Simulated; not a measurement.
# Hf2Pd, r2SCAN: a self-consistent calculation at fixed positions

Program: an electronic-structure code (development build), plane waves with its own PAW datasets. The cell is a known structure type with other elements put in, at an estimated volume. It was generated, and needn't be a real material.

## Input

Lengths are in Å, energies in eV and positions fractional. Keys for the starting density, mixing and convergence are left out.

```yaml
crystal:
  lattice:
    - [0.0, 3.16366637, 0.0]
    - [3.16366637, 0.0, 0.0]
    - [1.58183369, 1.58183369, -5.68209608]
  atoms:
    - { symbol: Hf, position: [0.34, 0.34, 0.32] }
    - { symbol: Hf, position: [0.66, 0.66, 0.68] }
    - { symbol: Pd, position: [0.0, 0.0, 0.0] }
kpoints:
  mp_grid: { grid: [6, 6, 3], shift: [0.5, 0.5, 0.0] }
magnetization:
  spin_polarized: false
scf:
  occupations: { method: fermi_dirac }
  lower_state_search: "off"
hamiltonian:
  pseudopotentials: { kind: paw }
  xc: r2scan
basis:
  ecutwfc: 500
```

## Result

- Free energy: -38453.3950 eV per cell, -12817.7983 eV per atom (its zero depends on the PAW datasets)
- Energy extrapolated to zero smearing: -38453.3637 eV per cell
- Valence electrons: 70
- k-points at the start of the run: 33
- Spin: not polarised

Electrons near each atom are the smooth valence density's integral over a sphere (radii in Å: Hf 1.40, Pd 1.40). The spheres may overlap, only waves up to 11 Å⁻¹ are summed, and the values aren't ionic charges.

| Atom | Electrons |
|---|---|
| Hf 1 | 24.03 |
| Hf 2 | 24.03 |
| Pd 3 | 17.46 |

Long-wave Fourier components of the smooth valence density, as its integral over the cell times exp(-iG·r), in electrons:

| h k l | d, Å | Re | Im |
|---|---|---|---|
| 0 0 1 | 5.682 | -3.73 | 0.00 |
| 0 1 0 | 3.048 | -6.96 | 0.00 |
| 0 1 1 | 3.048 | -6.95 | 0.00 |
| 1 0 0 | 3.048 | -6.96 | 0.00 |
| 1 0 1 | 3.048 | -6.95 | 0.00 |
| 0 0 2 | 2.841 | -10.1 | 0.00 |
| 0 1 2 | 2.428 | 38.8 | 0.00 |
| 0 1 -1 | 2.428 | 38.8 | 0.00 |
| 1 0 2 | 2.428 | 38.8 | 0.00 |
| 1 0 -1 | 2.428 | 38.8 | 0.00 |
| 1 1 1 | 2.237 | 35.9 | 0.00 |
| 1 -1 0 | 2.237 | 36.0 | 0.00 |
| 1 1 2 | 2.082 | -2.93 | 0.00 |
| 1 1 0 | 2.082 | -2.93 | 0.00 |

This state isn't known to be the ground state.
